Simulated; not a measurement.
# LaCsNb2O7, a composed functional: a self-consistent calculation at fixed positions

Program: an electronic-structure code (development build), plane waves with its own PAW datasets. The cell matches entry 2004917 of the Crystallography Open Database, at 0.999 times its volume per atom.

## Input

Lengths are in Å, energies in eV and positions fractional. Keys for the starting density, mixing and convergence are left out.

```yaml
crystal:
  lattice:
    - [3.906845, 0.0, 0.0]
    - [0.0, 3.906845, 0.0]
    - [0.0, 0.0, 11.156701]
  atoms:
    - { symbol: La, position: [0.0, 0.0, 0.0] }
    - { symbol: Cs, position: [0.0, 0.0, 0.5] }
    - { symbol: Nb, position: [0.5, 0.5, 0.20139] }
    - { symbol: Nb, position: [0.5, 0.5, 0.79861] }
    - { symbol: O, position: [0.0, 0.5, 0.1634] }
    - { symbol: O, position: [0.5, 0.0, 0.1634] }
    - { symbol: O, position: [0.0, 0.5, 0.8366] }
    - { symbol: O, position: [0.5, 0.0, 0.8366] }
    - { symbol: O, position: [0.5, 0.5, 0.3569] }
    - { symbol: O, position: [0.5, 0.5, 0.6431] }
    - { symbol: O, position: [0.5, 0.5, 0.0] }
kpoints:
  mp_grid: { grid: [5, 5, 2], shift: [0.0, 0.0, 0.5] }
magnetization:
  spin_polarized: false
scf:
  occupations: { method: fermi_dirac }
  lower_state_search: "off"
hamiltonian:
  pseudopotentials: { kind: paw }
  xc: { exchange: rpbe, correlation: lda }
basis:
  ecutwfc: 420
```

## Result

- Free energy: -25331.6348 eV per cell, -2302.8759 eV per atom (its zero depends on the PAW datasets)
- Energy extrapolated to zero smearing: -25331.6348 eV per cell
- Valence electrons: 88
- k-points at the start of the run: 6
- Spin: not polarised

Electrons near each atom are the smooth valence density's integral over a sphere (radii in Å: La 1.40, Cs 1.40, Nb 1.40, O 0.95). The spheres may overlap, only waves up to 11 Å⁻¹ are summed, and the values aren't ionic charges.

| Atom | Electrons |
|---|---|
| La 1 | 8.13 |
| Cs 2 | 6.73 |
| Nb 3 | 12.35 |
| Nb 4 | 12.35 |
| O 5 | 5.84 |
| O 6 | 5.84 |
| O 7 | 5.84 |
| O 8 | 5.84 |
| O 9 | 5.81 |
| O 10 | 5.81 |
| O 11 | 5.76 |

Long-wave Fourier components of the smooth valence density, as its integral over the cell times exp(-iG·r), in electrons:

| h k l | d, Å | Re | Im |
|---|---|---|---|
| 0 0 1 | 11.157 | 20.0 | 0.00 |
| 0 0 2 | 5.578 | -9.93 | 0.00 |
| 0 1 0 | 3.907 | -22.1 | 0.00 |
| 1 0 0 | 3.907 | -22.1 | 0.00 |
| 0 0 3 | 3.719 | -17.5 | 0.00 |
| 0 1 1 | 3.687 | -2.45 | 0.00 |
| 0 1 -1 | 3.687 | -2.45 | 0.00 |
| 1 0 1 | 3.687 | -2.45 | 0.00 |
| 1 0 -1 | 3.687 | -2.45 | 0.00 |
| 0 1 2 | 3.200 | 16.8 | 0.00 |
| 0 1 -2 | 3.200 | 16.8 | 0.00 |
| 1 0 2 | 3.200 | 16.8 | 0.00 |
| 1 0 -2 | 3.200 | 16.8 | 0.00 |
| 0 0 4 | 2.789 | -2.96 | 0.00 |

This state isn't known to be the ground state.
